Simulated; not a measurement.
# Ru12Sb2Tb2, PBE: a self-consistent calculation at fixed positions

Program: an electronic-structure code (development build), plane waves with its own PAW datasets. The cell is disordered. It was generated, and needn't be a real material.

## Input

Lengths are in Å, energies in eV and positions fractional. Keys for the starting density, mixing and convergence are left out.

```yaml
crystal:
  lattice:
    - [6.807461, -0.67935, 0.450404]
    - [0.880306, 8.032398, 1.140865]
    - [-0.003634, 0.988496, 6.034059]
  atoms:
    - { symbol: Ru, position: [0.320929, 0.604053, 0.964419] }
    - { symbol: Ru, position: [0.692699, 0.14512, 0.609935] }
    - { symbol: Ru, position: [0.063314, 0.866795, 0.849738] }
    - { symbol: Ru, position: [0.59832, 0.399381, 0.873627] }
    - { symbol: Ru, position: [0.011192, 0.26852, 0.717633] }
    - { symbol: Ru, position: [0.072353, 0.412835, 0.261867] }
    - { symbol: Ru, position: [0.338671, 0.67258, 0.511482] }
    - { symbol: Ru, position: [0.372388, 0.340048, 0.554733] }
    - { symbol: Sb, position: [0.696354, 0.78198, 0.513954] }
    - { symbol: Sb, position: [0.023762, 0.778586, 0.296983] }
    - { symbol: Tb, position: [0.679469, 0.758382, 0.042452] }
    - { symbol: Tb, position: [0.800925, 0.101013, 0.158505] }
    - { symbol: Ru, position: [0.141896, 0.082716, 0.431665] }
    - { symbol: Ru, position: [0.741022, 0.479583, 0.450015] }
    - { symbol: Ru, position: [0.945338, 0.57071, 0.794875] }
    - { symbol: Ru, position: [0.415949, 0.92368, 0.69129] }
kpoints:
  mp_grid: { grid: [3, 3, 3], shift: [0.5, 0.0, 0.5] }
magnetization:
  spin_polarized: false
scf:
  occupations: { method: fermi_dirac }
  lower_state_search: "off"
hamiltonian:
  pseudopotentials: { kind: paw }
  xc: pbe
basis:
  ecutwfc: 420
```

## Result

- Free energy: -103378.4467 eV per cell, -6461.1529 eV per atom (its zero depends on the PAW datasets)
- Energy extrapolated to zero smearing: -103377.4106 eV per cell
- Valence electrons: 260
- k-points at the start of the run: 14
- Spin: not polarised

Electrons near each atom are the smooth valence density's integral over a sphere (radii in Å: Ru 1.40, Sb 1.40, Tb 1.40). The spheres may overlap, only waves up to 11 Å⁻¹ are summed, and the values aren't ionic charges.

| Atom | Electrons |
|---|---|
| Ru 1 | 14.99 |
| Ru 2 | 15.00 |
| Ru 3 | 15.08 |
| Ru 4 | 14.91 |
| Ru 5 | 14.99 |
| Ru 6 | 14.96 |
| Ru 7 | 15.07 |
| Ru 8 | 14.92 |
| Sb 9 | 13.56 |
| Sb 10 | 13.41 |
| Tb 11 | 17.10 |
| Tb 12 | 17.01 |
| Ru 13 | 14.96 |
| Ru 14 | 15.18 |
| Ru 15 | 15.02 |
| Ru 16 | 15.21 |

Long-wave Fourier components of the smooth valence density, as its integral over the cell times exp(-iG·r), in electrons:

| h k l | d, Å | Re | Im |
|---|---|---|---|
| 0 1 0 | 7.792 | -15.8 | 15.5 |
| 1 0 0 | 6.848 | 16.1 | 16.0 |
| 0 0 1 | 5.833 | -28.7 | 25.7 |
| 0 1 1 | 5.520 | -2.08 | 15.8 |
| 1 1 0 | 5.156 | 13.0 | -2.31 |
| 1 -1 0 | 5.132 | 0.23 | 13.2 |
| 1 0 1 | 4.542 | 14.3 | -7.22 |
| 1 1 1 | 4.397 | 21.5 | 21.2 |
| 1 0 -1 | 4.346 | -0.42 | 31.6 |
| 1 -1 -1 | 4.205 | -16.6 | 23.0 |
| 0 1 -1 | 4.120 | -8.51 | 22.3 |
| 0 2 0 | 3.896 | -13.3 | 3.72 |
| 0 2 1 | 3.802 | -8.38 | -1.87 |
| 1 -1 1 | 3.577 | 14.9 | -7.49 |

This state isn't known to be the ground state.
